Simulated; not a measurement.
# C8Mo16, LDA: a self-consistent calculation at fixed positions

Program: an electronic-structure code (development build), plane waves with its own PAW datasets. The cell is strained, with displaced atoms. It was generated, and needn't be a real material.

## Input

Lengths are in Å, energies in eV and positions fractional. Keys for the starting density, mixing and convergence are left out.

```yaml
crystal:
  lattice:
    - [4.7601, 0.000975, -5.257527]
    - [-0.014868, 6.092708, -0.01464]
    - [4.808509, -0.024345, 5.301522]
  atoms:
    - { symbol: C, position: [0.374086, 0.374371, 0.626826] }
    - { symbol: C, position: [0.873492, 0.366285, 0.125376] }
    - { symbol: C, position: [0.369535, 0.124878, 0.129676] }
    - { symbol: C, position: [0.873725, 0.127516, 0.635523] }
    - { symbol: C, position: [0.125149, 0.619079, 0.871231] }
    - { symbol: C, position: [0.623044, 0.632504, 0.37143] }
    - { symbol: C, position: [0.128824, 0.87505, 0.379229] }
    - { symbol: C, position: [0.630578, 0.873879, 0.877139] }
    - { symbol: Mo, position: [0.080057, 0.124932, 0.164333] }
    - { symbol: Mo, position: [0.580574, 0.120958, 0.661265] }
    - { symbol: Mo, position: [0.331287, 0.376544, 0.919783] }
    - { symbol: Mo, position: [0.838959, 0.374545, 0.420956] }
    - { symbol: Mo, position: [0.411313, 0.375284, 0.332929] }
    - { symbol: Mo, position: [0.909431, 0.367386, 0.835577] }
    - { symbol: Mo, position: [0.167681, 0.12676, 0.584331] }
    - { symbol: Mo, position: [0.671405, 0.123498, 0.086423] }
    - { symbol: Mo, position: [0.421247, 0.875872, 0.331177] }
    - { symbol: Mo, position: [0.92311, 0.876315, 0.836062] }
    - { symbol: Mo, position: [0.158504, 0.618609, 0.577037] }
    - { symbol: Mo, position: [0.661893, 0.623371, 0.079566] }
    - { symbol: Mo, position: [0.079673, 0.626437, 0.167854] }
    - { symbol: Mo, position: [0.582971, 0.623114, 0.673659] }
    - { symbol: Mo, position: [0.33364, 0.881275, 0.913627] }
    - { symbol: Mo, position: [0.837416, 0.87906, 0.415493] }
kpoints:
  mp_grid: { grid: [3, 3, 3], shift: [0.0, 0.0, 0.0] }
magnetization:
  spin_polarized: false
scf:
  occupations: { method: fermi_dirac }
  lower_state_search: "off"
hamiltonian:
  pseudopotentials: { kind: paw }
  xc: lda
basis:
  ecutwfc: 420
```

## Result

- Free energy: -79433.0267 eV per cell, -3309.7094 eV per atom (its zero depends on the PAW datasets)
- Energy extrapolated to zero smearing: -79432.7819 eV per cell
- Valence electrons: 256
- k-points at the start of the run: 14
- Spin: not polarised

Electrons near each atom are the smooth valence density's integral over a sphere (radii in Å: C 1.06, Mo 1.40). The spheres may overlap, only waves up to 11 Å⁻¹ are summed, and the values aren't ionic charges.

| Atom | Electrons |
|---|---|
| C 1 | 4.15 |
| C 2 | 4.19 |
| C 3 | 4.16 |
| C 4 | 4.19 |
| C 5 | 4.11 |
| C 6 | 4.09 |
| C 7 | 4.15 |
| C 8 | 4.15 |
| Mo 9 | 12.97 |
| Mo 10 | 12.91 |
| Mo 11 | 12.91 |
| Mo 12 | 12.85 |
| Mo 13 | 12.89 |
| Mo 14 | 12.99 |
| Mo 15 | 12.94 |
| Mo 16 | 12.94 |
| Mo 17 | 12.96 |
| Mo 18 | 12.94 |
| Mo 19 | 12.91 |
| Mo 20 | 12.90 |
| Mo 21 | 12.86 |
| Mo 22 | 12.87 |
| Mo 23 | 12.87 |
| Mo 24 | 12.90 |

Long-wave Fourier components of the smooth valence density, as its integral over the cell times exp(-iG·r), in electrons:

| h k l | d, Å | Re | Im |
|---|---|---|---|
| 0 0 1 | 7.123 | 0.49 | -0.17 |
| 1 0 0 | 7.058 | 1.44 | 0.02 |
| 0 1 0 | 6.093 | 0.89 | -1.39 |
| 1 0 -1 | 5.279 | -0.17 | 1.16 |
| 1 0 1 | 4.784 | -0.94 | 0.64 |
| 0 1 -1 | 4.646 | -0.25 | 0.49 |
| 0 1 1 | 4.614 | 0.69 | 0.05 |
| 1 -1 0 | 4.613 | 0.30 | 1.42 |
| 1 1 0 | 4.611 | -0.25 | -0.34 |
| 1 1 -1 | 3.999 | 0.49 | -2.22 |
| 1 -1 -1 | 3.980 | 0.59 | -0.16 |
| 1 -1 1 | 3.772 | -12.4 | 0.53 |
| 1 1 1 | 3.754 | -11.6 | -1.03 |
| 0 0 2 | 3.561 | 0.46 | 0.40 |

This state isn't known to be the ground state.
